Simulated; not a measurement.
# SrCuAg3Sb2, a composed functional: a self-consistent calculation at fixed positions

Program: an electronic-structure code (development build), plane waves with its own PAW datasets. The cell is a crystal's, with a point defect. It was generated, and needn't be a real material.

## Input

Lengths are in Å, energies in eV and positions fractional. Keys for the starting density, mixing and convergence are left out.

```yaml
crystal:
  lattice:
    - [4.586703, 0.002414, 0.000613]
    - [-2.291261, 3.924804, 0.008844]
    - [-0.000315, -2.598741, 7.972454]
  atoms:
    - { symbol: Sr, position: [0.008526, 0.006187, 0.002939] }
    - { symbol: Cu, position: [0.027284, 0.21566, 0.41104] }
    - { symbol: Ag, position: [0.87718, 0.785158, 0.589177] }
    - { symbol: Ag, position: [0.448272, 0.856, 0.248232] }
    - { symbol: Ag, position: [0.538474, 0.108226, 0.697885] }
    - { symbol: Sb, position: [0.233106, 0.562864, 0.756639] }
    - { symbol: Sb, position: [0.689576, 0.489306, 0.237973] }
kpoints:
  mp_grid: { grid: [3, 3, 1], shift: [0, 0, 0] }
magnetization:
  spin_polarized: false
scf:
  occupations: { method: fermi_dirac }
hamiltonian:
  pseudopotentials: { kind: paw }
  xc: { exchange: pbe, correlation: pbe, exx: { coeff: 0.229 } }
basis:
  ecutwfc: 420
```

## Result

The hybrid ran on the mesh above. Its free energy and density were then corrected to a 5×5×3 mesh, by adding the change that a PBE run showed between the two meshes.

- Free energy: -45925.1411 eV per cell, -6560.7344 eV per atom (its zero depends on the PAW datasets)
- Valence electrons: 116
- k-points at the start of the run: 5
- Spin: not polarised

Electrons near each atom are the smooth valence density's integral over a sphere (radii in Å: Sr 1.40, Cu 1.40, Ag 1.40, Sb 1.40). The spheres may overlap, only waves up to 11 Å⁻¹ are summed, and the values aren't ionic charges.

| Atom | Electrons |
|---|---|
| Sr 1 | 8.13 |
| Cu 2 | 18.44 |
| Ag 3 | 18.24 |
| Ag 4 | 18.41 |
| Ag 5 | 18.41 |
| Sb 6 | 13.44 |
| Sb 7 | 13.46 |

Long-wave Fourier components of the smooth valence density, as its integral over the cell times exp(-iG·r), in electrons:

| h k l | d, Å | Re | Im |
|---|---|---|---|
| 0 0 1 | 7.979 | -25.7 | -1.25 |
| 0 0 2 | 3.989 | -28.6 | -9.23 |
| 1 0 0 | 3.911 | 1.32 | 5.34 |
| 1 -1 0 | 3.907 | -3.10 | 7.76 |
| 0 1 -1 | 3.871 | -4.00 | 1.83 |
| 1 0 -1 | 3.759 | -17.7 | -9.96 |
| 1 -1 1 | 3.756 | 1.12 | -9.64 |
| 0 1 0 | 3.736 | 12.4 | 3.98 |
| 1 0 1 | 3.308 | -7.20 | -4.83 |
| 1 -1 -1 | 3.305 | -12.2 | 0.81 |
| 0 1 -2 | 3.276 | -10.4 | -2.12 |
| 1 0 -2 | 3.049 | 25.3 | -8.23 |
| 1 -1 2 | 3.047 | 9.52 | 2.39 |
| 0 1 1 | 3.043 | -5.31 | 6.15 |

This state isn't known to be the ground state.
